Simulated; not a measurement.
# RbTbS2, a composed functional: a self-consistent calculation at fixed positions

Program: an electronic-structure code (development build), plane waves with its own PAW datasets. The cell is a known structure type with other elements put in, at an estimated volume. It was generated, and needn't be a real material.

## Input

Lengths are in Å, energies in eV and positions fractional. Keys for the starting density, mixing and convergence are left out.

```yaml
crystal:
  lattice:
    - [4.085617, 0.0, 0.0]
    - [-2.042809, 3.53826, 0.0]
    - [-2.042809, 1.179423, 7.602966]
  atoms:
    - { symbol: Rb, position: [0.0, 0.0, 0.0] }
    - { symbol: Tb, position: [0.5, 0.5, 0.5], spin: 6.0 }
    - { symbol: S, position: [0.2324, 0.7676, 0.6972] }
    - { symbol: S, position: [0.7676, 0.2324, 0.3028] }
kpoints:
  mp_grid: { grid: [5, 5, 3], shift: [0, 0, 0] }
magnetization:
  spin_polarized: true
scf:
  occupations: { method: fermi_dirac }
hamiltonian:
  pseudopotentials: { kind: paw }
  xc:
    exchange: pbe
    correlation: pbe
    exx: { coeff: 0.314, omega: 0.221 }
basis:
  ecutwfc: 420
```

## Result

- Free energy: -15030.1048 eV per cell, -3757.5262 eV per atom (its zero depends on the PAW datasets)
- Energy extrapolated to zero smearing: -15030.1048 eV per cell
- Valence electrons: 40
- k-points at the start of the run: 24
- Spin: collinear
- Total spin moment of the cell: about 6.0 μB

Electrons near each atom are the smooth valence density's integral over a sphere (radii in Å: Rb 1.40, Tb 1.40, S 1.32). The spheres may overlap, only waves up to 11 Å⁻¹ are summed, and the values aren't ionic charges. The spin moments are the program's own, from other spheres that don't overlap.

| Atom | Electrons | Spin moment, μB |
|---|---|---|
| Rb 1 | 7.49 | 0.00 |
| Tb 2 | 16.56 | 6.00 |
| S 3 | 5.41 | -0.03 |
| S 4 | 5.41 | -0.03 |

Long-wave Fourier components of the smooth valence density, as its integral over the cell times exp(-iG·r), in electrons:

| h k l | d, Å | Re | Im |
|---|---|---|---|
| 0 0 1 | 7.603 | -12.9 | 0.00 |
| 0 0 2 | 3.801 | 12.7 | 0.00 |
| 0 1 0 | 3.496 | -6.93 | 0.00 |
| 1 -1 -1 | 3.496 | -6.93 | 0.00 |
| 1 0 0 | 3.496 | -6.93 | 0.00 |
| 0 1 1 | 3.379 | 10.9 | 0.00 |
| 1 -1 0 | 3.379 | 10.9 | 0.00 |
| 1 0 -1 | 3.379 | 10.9 | 0.00 |
| 0 1 -1 | 3.006 | 20.6 | 0.00 |
| 1 0 1 | 3.006 | 20.6 | 0.00 |
| 1 -1 -2 | 3.006 | 20.6 | 0.00 |
| 0 1 2 | 2.796 | -4.57 | 0.00 |
| 1 -1 1 | 2.796 | -4.57 | 0.00 |
| 1 0 -2 | 2.796 | -4.57 | 0.00 |

This state isn't known to be the ground state. An open f shell has many self-consistent states, and a run often ends in a higher one.
